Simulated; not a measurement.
# CH2, r2SCANh: a self-consistent calculation at fixed positions

Program: an electronic-structure code (development build), plane waves with its own PAW datasets. The system is an isolated atom, molecule or cluster in a periodic box.

## Input

Lengths are in Å, energies in eV and positions fractional. Keys for the starting density, mixing and convergence are left out.

```yaml
crystal:
  lattice:
    - [10.581812, 0.0, 0.0]
    - [0.0, 9.498175, 0.0]
    - [0.0, 0.0, 9.682495]
  atoms:
    - { symbol: C, position: [0.49668653, 0.459662289, 0.479995684], spin: 2.0 }
    - { symbol: H, position: [0.574568061, 0.482797106, 0.542715438] }
    - { symbol: H, position: [0.425431939, 0.540337711, 0.457284562] }
kpoints:
  mp_grid: { grid: [1, 1, 1], shift: [0, 0, 0] }
magnetization:
  spin_polarized: true
scf:
  occupations: { method: gaussian, width: 0.1382 }
hamiltonian:
  pseudopotentials: { kind: paw }
  xc: r2scanh
basis:
  ecutwfc: 500
```

## Result

- Free energy: -279.7059 eV per cell, -93.2353 eV per atom (its zero depends on the PAW datasets)
- Valence electrons: 6
- k-points at the start of the run: 1
- Spin: collinear
- Total spin moment of the cell: about 2.0 μB

Electrons near each atom are the smooth valence density's integral over a sphere (radii in Å: C 1.06, H 0.66). The spheres may overlap, only waves up to 11 Å⁻¹ are summed, and the values aren't ionic charges. The spin moments are the program's own, from other spheres that don't overlap.

| Atom | Electrons | Spin moment, μB |
|---|---|---|
| C 1 | 3.81 | 0.33 |
| H 2 | 0.92 | 0.00 |
| H 3 | 0.85 | 0.00 |

Long-wave Fourier components of the smooth valence density, as its integral over the cell times exp(-iG·r), in electrons:

| h k l | d, Å | Re | Im |
|---|---|---|---|
| 1 0 0 | 10.582 | -5.55 | -0.09 |
| 0 0 1 | 9.682 | -5.58 | -0.50 |
| 0 1 0 | 9.498 | -5.51 | -0.87 |
| 1 0 1 | 7.143 | 4.98 | 0.55 |
| 1 0 -1 | 7.143 | 5.35 | -0.39 |
| 1 1 0 | 7.068 | 5.21 | 0.90 |
| 1 -1 0 | 7.068 | 5.00 | -0.76 |
| 0 1 1 | 6.780 | 5.10 | 1.26 |
| 0 1 -1 | 6.780 | 5.17 | 0.36 |
| 1 1 1 | 5.709 | -4.64 | -1.28 |
| 1 1 -1 | 5.709 | -5.06 | -0.41 |
| 1 -1 1 | 5.709 | -4.52 | 0.30 |
| 1 -1 -1 | 5.709 | -4.80 | 1.13 |
| 2 0 0 | 5.291 | 4.39 | 0.14 |

This state isn't known to be the ground state.
